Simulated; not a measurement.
# Sc20Pb12, PBE: a self-consistent calculation at fixed positions

Program: an electronic-structure code (development build), plane waves with its own PAW datasets. The cell is a slab in vacuum. It was generated, and needn't be a real material.

## Input

Lengths are in Å, energies in eV and positions fractional. Keys for the starting density, mixing and convergence are left out.

```yaml
crystal:
  lattice:
    - [10.550603, 0.0, 0.0]
    - [3.430726, -7.640018, 0.0]
    - [0.0, 0.0, 26.26729256]
  atoms:
    - { symbol: Sc, position: [0.465984, 0.752747, 0.40320091] }
    - { symbol: Sc, position: [0.080581, 0.941624, 0.59009705] }
    - { symbol: Sc, position: [0.081329, 0.450546, 0.42815658] }
    - { symbol: Sc, position: [0.658908, 0.644108, 0.60767213] }
    - { symbol: Sc, position: [0.281584, 0.355025, 0.33753837] }
    - { symbol: Sc, position: [0.879772, 0.525057, 0.53184534] }
    - { symbol: Sc, position: [0.285588, 0.844614, 0.48878564] }
    - { symbol: Sc, position: [0.86476, 0.025553, 0.67640365] }
    - { symbol: Pb, position: [0.545362, 0.021115, 0.34557788] }
    - { symbol: Pb, position: [0.119977, 0.228017, 0.52411976] }
    - { symbol: Pb, position: [0.983317, 0.617172, 0.32359635] }
    - { symbol: Pb, position: [0.562397, 0.797088, 0.51351895] }
    - { symbol: Pb, position: [0.995343, 0.790846, 0.48716368] }
    - { symbol: Pb, position: [0.609065, 0.956483, 0.66483899] }
    - { symbol: Pb, position: [0.220411, 0.091761, 0.39815353] }
    - { symbol: Pb, position: [0.793967, 0.28226, 0.58291021] }
    - { symbol: Pb, position: [0.778735, 0.510848, 0.41918346] }
    - { symbol: Pb, position: [0.356313, 0.701888, 0.59966859] }
    - { symbol: Pb, position: [0.330865, 0.510662, 0.43774939] }
    - { symbol: Pb, position: [0.921059, 0.705682, 0.62353533] }
    - { symbol: Sc, position: [0.925245, 0.127081, 0.46268953] }
    - { symbol: Sc, position: [0.50045, 0.339143, 0.64991185] }
    - { symbol: Sc, position: [0.973402, 0.248179, 0.32721961] }
    - { symbol: Sc, position: [0.567173, 0.440486, 0.50931362] }
    - { symbol: Sc, position: [0.654928, 0.283946, 0.37384697] }
    - { symbol: Sc, position: [0.237934, 0.464574, 0.55087562] }
    - { symbol: Sc, position: [0.442904, 0.159255, 0.4625808] }
    - { symbol: Sc, position: [0.00097, 0.320167, 0.64133687] }
    - { symbol: Sc, position: [0.780715, 0.864716, 0.42107603] }
    - { symbol: Sc, position: [0.358828, 0.035581, 0.59502262] }
    - { symbol: Sc, position: [0.127333, 0.805941, 0.36579438] }
    - { symbol: Sc, position: [0.711583, 0.98507, 0.54532219] }
kpoints:
  mp_grid: { grid: [2, 3, 1], shift: [0.0, 0.0, 0.0] }
magnetization:
  spin_polarized: false
scf:
  occupations: { method: fermi_dirac, width: 0.0189 }
  lower_state_search: "off"
hamiltonian:
  pseudopotentials: { kind: paw }
  xc: pbe
efield:
  axis: 3
  dipole_correction: true
  amplitude: 0.148
basis:
  ecutwfc: 420
```

## Result

- Free energy: -185592.1075 eV per cell, -5799.7534 eV per atom (its zero depends on the PAW datasets)
- Energy extrapolated to zero smearing: -185592.0818 eV per cell
- Valence electrons: 388
- k-points at the start of the run: 4
- Spin: not polarised

Electrons near each atom are the smooth valence density's integral over a sphere (radii in Å: Sc 1.40, Pb 1.40). The spheres may overlap, only waves up to 11 Å⁻¹ are summed, and the values aren't ionic charges.

| Atom | Electrons |
|---|---|
| Sc 1 | 9.47 |
| Sc 2 | 9.48 |
| Sc 3 | 9.58 |
| Sc 4 | 9.62 |
| Sc 5 | 9.41 |
| Sc 6 | 9.63 |
| Sc 7 | 9.58 |
| Sc 8 | 9.41 |
| Pb 9 | 12.14 |
| Pb 10 | 12.34 |
| Pb 11 | 12.13 |
| Pb 12 | 12.37 |
| Pb 13 | 12.32 |
| Pb 14 | 12.18 |
| Pb 15 | 12.28 |
| Pb 16 | 12.33 |
| Pb 17 | 12.22 |
| Pb 18 | 12.30 |
| Pb 19 | 12.33 |
| Pb 20 | 12.22 |
| Sc 21 | 9.45 |
| Sc 22 | 9.28 |
| Sc 23 | 9.32 |
| Sc 24 | 9.42 |
| Sc 25 | 9.33 |
| Sc 26 | 9.39 |
| Sc 27 | 9.43 |
| Sc 28 | 9.41 |
| Sc 29 | 9.46 |
| Sc 30 | 9.43 |
| Sc 31 | 9.38 |
| Sc 32 | 9.42 |

Long-wave Fourier components of the smooth valence density, as its integral over the cell times exp(-iG·r), in electrons:

| h k l | d, Å | Re | Im |
|---|---|---|---|
| 0 0 1 | 26.267 | -305 | -7.21 |
| 0 0 2 | 13.134 | 122 | 4.71 |
| 1 0 0 | 9.625 | 13.8 | 7.95 |
| 1 0 1 | 9.037 | -31.6 | -10.4 |
| 1 0 -1 | 9.037 | 16.3 | 7.70 |
| 0 0 3 | 8.756 | 28.5 | 4.36 |
| 1 0 2 | 7.763 | 23.7 | -5.74 |
| 1 0 -2 | 7.763 | -29.4 | -15.6 |
| 1 1 0 | 7.718 | -22.2 | -1.88 |
| 0 1 0 | 7.640 | 4.46 | 4.96 |
| 1 1 1 | 7.405 | 15.0 | 24.0 |
| 1 1 -1 | 7.405 | 8.62 | -4.49 |
| 0 1 1 | 7.336 | -7.60 | 5.59 |
| 0 1 -1 | 7.336 | 8.45 | -22.6 |

This state isn't known to be the ground state.
